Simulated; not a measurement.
# CaF6Ti, r2SCAN: a self-consistent calculation at fixed positions

Program: an electronic-structure code (development build), plane waves with its own PAW datasets. The cell matches entry 1533036 of the Crystallography Open Database, at 1.035 times its volume per atom.

## Input

Lengths are in Å, energies in eV and positions fractional. Keys for the starting density, mixing and convergence are left out.

```yaml
crystal:
  lattice:
    - [2.91861821, 1.68506076, 4.76608179]
    - [-2.91861821, 1.68506076, 4.76608179]
    - [0.0, -3.37013164, 4.76608179]
  atoms:
    - { symbol: Ca, position: [0.5, 0.5, 0.5] }
    - { symbol: F, position: [0.234, 0.724, 0.234] }
    - { symbol: F, position: [0.234, 0.234, 0.724] }
    - { symbol: F, position: [0.724, 0.234, 0.234] }
    - { symbol: F, position: [0.766, 0.276, 0.766] }
    - { symbol: F, position: [0.276, 0.766, 0.766] }
    - { symbol: F, position: [0.766, 0.766, 0.276] }
    - { symbol: Ti, position: [0.0, 0.0, 0.0] }
kpoints:
  mp_grid: { grid: [4, 4, 4], shift: [0.0, 0.0, 0.0] }
magnetization:
  spin_polarized: false
scf:
  occupations: { method: tetrahedron }
hamiltonian:
  pseudopotentials: { kind: paw }
  xc: r2scan
basis:
  ecutwfc: 500
```

## Result

- Free energy: -9197.3652 eV per cell, -1149.6706 eV per atom (its zero depends on the PAW datasets)
- Valence electrons: 64
- k-points at the start of the run: 13
- Spin: not polarised

Electrons near each atom are the smooth valence density's integral over a sphere (radii in Å: Ca 1.40, F 0.96, Ti 1.40). The spheres may overlap, only waves up to 11 Å⁻¹ are summed, and the values aren't ionic charges.

| Atom | Electrons |
|---|---|
| Ca 1 | 8.63 |
| F 2 | 6.74 |
| F 3 | 6.74 |
| F 4 | 6.74 |
| F 5 | 6.74 |
| F 6 | 6.74 |
| F 7 | 6.74 |
| Ti 8 | 11.50 |

Long-wave Fourier components of the smooth valence density, as the integral over the cell of the density times exp(-iG·r), in electrons:

| h k l | d, Å | Re | Im |
|---|---|---|---|
| 0 1 0 | 4.766 | 2.10 | 0.00 |
| 1 0 0 | 4.766 | 2.10 | 0.00 |
| 0 0 1 | 4.766 | 2.10 | 0.00 |
| 1 1 1 | 4.766 | 15.6 | 0.00 |
| 1 1 0 | 4.128 | 27.2 | 0.00 |
| 0 1 1 | 4.128 | 27.2 | 0.00 |
| 1 0 1 | 4.128 | 27.2 | 0.00 |
| 0 1 -1 | 2.919 | 1.48 | 0.00 |
| 1 0 -1 | 2.919 | 1.48 | 0.00 |
| 1 -1 0 | 2.919 | 1.48 | 0.00 |
| 1 2 1 | 2.919 | 2.35 | 0.00 |
| 2 1 1 | 2.919 | 2.35 | 0.00 |
| 1 1 2 | 2.919 | 2.35 | 0.00 |
| 1 1 -1 | 2.489 | -2.34 | 0.00 |

This state isn't known to be the ground state.
